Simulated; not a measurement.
# Ta4Na4Br12, r2SCAN: a self-consistent calculation at fixed positions

Program: an electronic-structure code (development build), plane waves with its own PAW datasets. The cell is disordered. It was generated, and needn't be a real material.

## Input

Lengths are in Å, energies in eV and positions fractional. Keys for the starting density, mixing and convergence are left out.

```yaml
crystal:
  lattice:
    - [8.222999, 0.546771, -1.115235]
    - [-0.601655, 8.819321, 1.061768]
    - [-1.604583, 1.662149, 8.485011]
  atoms:
    - { symbol: Ta, position: [0.68281, 0.372638, 0.145256] }
    - { symbol: Ta, position: [0.357709, 0.130493, 0.065479] }
    - { symbol: Ta, position: [0.069344, 0.468116, 0.866269] }
    - { symbol: Ta, position: [0.482547, 0.191077, 0.685932] }
    - { symbol: Na, position: [0.109416, 0.061672, 0.474383] }
    - { symbol: Na, position: [0.822637, 0.63311, 0.359837] }
    - { symbol: Na, position: [0.247973, 0.819558, 0.890577] }
    - { symbol: Na, position: [0.129137, 0.829351, 0.229218] }
    - { symbol: Br, position: [0.93384, 0.163074, 0.073961] }
    - { symbol: Br, position: [0.690041, 0.925208, 0.019755] }
    - { symbol: Br, position: [0.823585, 0.805279, 0.654259] }
    - { symbol: Br, position: [0.509575, 0.7679, 0.396235] }
    - { symbol: Br, position: [0.870597, 0.669569, 0.001962] }
    - { symbol: Br, position: [0.922693, 0.043618, 0.807802] }
    - { symbol: Br, position: [0.415464, 0.52759, 0.789204] }
    - { symbol: Br, position: [0.487672, 0.845303, 0.671503] }
    - { symbol: Br, position: [0.425822, 0.481551, 0.321229] }
    - { symbol: Br, position: [0.682898, 0.495255, 0.663636] }
    - { symbol: Br, position: [0.162098, 0.429711, 0.553987] }
    - { symbol: Br, position: [0.73158, 0.001896, 0.315772] }
kpoints:
  mp_grid: { grid: [3, 2, 3], shift: [0.5, 0.0, 0.5] }
magnetization:
  spin_polarized: false
scf:
  occupations: { method: fermi_dirac }
  lower_state_search: "off"
hamiltonian:
  pseudopotentials: { kind: paw }
  xc: r2scan
basis:
  ecutwfc: 500
```

## Result

- Free energy: -79233.7339 eV per cell, -3961.6867 eV per atom (its zero depends on the PAW datasets)
- Energy extrapolated to zero smearing: -79233.4265 eV per cell
- Valence electrons: 172
- k-points at the start of the run: 10
- Spin: not polarised

Electrons near each atom are the smooth valence density's integral over a sphere (radii in Å: Ta 1.40, Na 1.40, Br 1.40). The spheres may overlap, only waves up to 11 Å⁻¹ are summed, and the values aren't ionic charges.

| Atom | Electrons |
|---|---|
| Ta 1 | 10.56 |
| Ta 2 | 10.58 |
| Ta 3 | 10.55 |
| Ta 4 | 10.52 |
| Na 5 | 8.12 |
| Na 6 | 8.18 |
| Na 7 | 8.15 |
| Na 8 | 8.15 |
| Br 9 | 6.03 |
| Br 10 | 6.12 |
| Br 11 | 6.12 |
| Br 12 | 6.14 |
| Br 13 | 6.05 |
| Br 14 | 6.07 |
| Br 15 | 6.05 |
| Br 16 | 6.08 |
| Br 17 | 5.99 |
| Br 18 | 6.08 |
| Br 19 | 6.05 |
| Br 20 | 6.09 |

Long-wave Fourier components of the smooth valence density, as its integral over the cell times exp(-iG·r), in electrons:

| h k l | d, Å | Re | Im |
|---|---|---|---|
| 0 1 0 | 8.421 | 2.59 | 3.97 |
| 0 0 1 | 7.943 | 10.8 | 5.87 |
| 1 0 0 | 7.912 | -4.34 | 4.85 |
| 0 1 1 | 7.025 | 5.31 | -13.2 |
| 1 0 -1 | 6.736 | -3.33 | 1.45 |
| 1 1 0 | 6.024 | -4.82 | 2.32 |
| 1 -1 -1 | 5.876 | -6.15 | -3.19 |
| 1 -1 0 | 5.540 | 6.38 | -14.2 |
| 0 1 -1 | 5.023 | 0.66 | -2.89 |
| 1 0 1 | 4.902 | 16.9 | -4.77 |
| 1 1 -1 | 4.805 | 9.33 | 16.4 |
| 1 1 1 | 4.794 | -3.75 | -6.47 |
| 0 2 1 | 4.349 | -5.00 | 8.23 |
| 0 2 0 | 4.211 | 9.25 | 1.67 |

This state isn't known to be the ground state.
